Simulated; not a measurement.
# Bi2P2O8, PBE: a self-consistent calculation at fixed positions

Program: an electronic-structure code (development build), plane waves with its own PAW datasets. The cell matches entry 7023720 of the Crystallography Open Database, at 1.014 times its volume per atom.

## Input

Lengths are in Å, energies in eV and positions fractional. Keys for the starting density, mixing and convergence are left out.

```yaml
crystal:
  lattice:
    - [4.903568, 0.0, 0.0]
    - [0.0, 7.100486, 0.0]
    - [-0.518665, 0.0, 4.69572]
  atoms:
    - { symbol: Bi, position: [0.1424, 0.25, 0.1671] }
    - { symbol: Bi, position: [0.8576, 0.75, 0.8329] }
    - { symbol: P, position: [0.3733, 0.75, 0.3027] }
    - { symbol: P, position: [0.6267, 0.25, 0.6973] }
    - { symbol: O, position: [0.6761, 0.75, 0.2291] }
    - { symbol: O, position: [0.3239, 0.25, 0.7709] }
    - { symbol: O, position: [0.6013, 0.25, 0.3655] }
    - { symbol: O, position: [0.3987, 0.75, 0.6345] }
    - { symbol: O, position: [0.2102, 0.5802, 0.175] }
    - { symbol: O, position: [0.7898, 0.0802, 0.825] }
    - { symbol: O, position: [0.7898, 0.4198, 0.825] }
    - { symbol: O, position: [0.2102, 0.9198, 0.175] }
kpoints:
  mp_grid: { grid: [4, 3, 4], shift: [0.0, 0.0, 0.0] }
magnetization:
  spin_polarized: false
scf:
  occupations: { method: fermi_dirac }
  lower_state_search: "off"
hamiltonian:
  pseudopotentials: { kind: paw }
  xc: pbe
basis:
  ecutwfc: 420
```

## Result

- Free energy: -30847.1520 eV per cell, -2570.5960 eV per atom (its zero depends on the PAW datasets)
- Energy extrapolated to zero smearing: -30847.1520 eV per cell
- Valence electrons: 88
- k-points at the start of the run: 20
- Spin: not polarised

Electrons near each atom are the smooth valence density's integral over a sphere (radii in Å: Bi 1.40, P 1.39, O 0.95). The spheres may overlap, only waves up to 11 Å⁻¹ are summed, and the values aren't ionic charges.

| Atom | Electrons |
|---|---|
| Bi 1 | 12.56 |
| Bi 2 | 12.56 |
| P 3 | 9.63 |
| P 4 | 9.63 |
| O 5 | 5.89 |
| O 6 | 5.89 |
| O 7 | 5.85 |
| O 8 | 5.85 |
| O 9 | 5.90 |
| O 10 | 5.90 |
| O 11 | 5.90 |
| O 12 | 5.90 |

Long-wave Fourier components of the smooth valence density, as its integral over the cell times exp(-iG·r), in electrons:

| h k l | d, Å | Re | Im |
|---|---|---|---|
| 1 0 0 | 4.874 | 1.37 | 0.00 |
| 0 0 1 | 4.696 | 13.0 | 0.00 |
| 1 1 0 | 4.018 | -5.28 | 0.00 |
| 1 -1 0 | 4.018 | 5.28 | 0.00 |
| 0 1 1 | 3.917 | -1.12 | 0.00 |
| 0 1 -1 | 3.917 | 1.12 | 0.00 |
| 1 0 -1 | 3.584 | 32.6 | 0.00 |
| 0 2 0 | 3.550 | -31.4 | 0.00 |
| 1 0 1 | 3.210 | -4.74 | 0.00 |
| 1 1 -1 | 3.200 | -0.12 | 0.00 |
| 1 -1 -1 | 3.200 | 0.12 | 0.00 |
| 1 1 1 | 2.925 | -14.1 | 0.00 |
| 1 -1 1 | 2.925 | 14.1 | 0.00 |
| 1 2 0 | 2.870 | 5.72 | 0.00 |

This state isn't known to be the ground state.
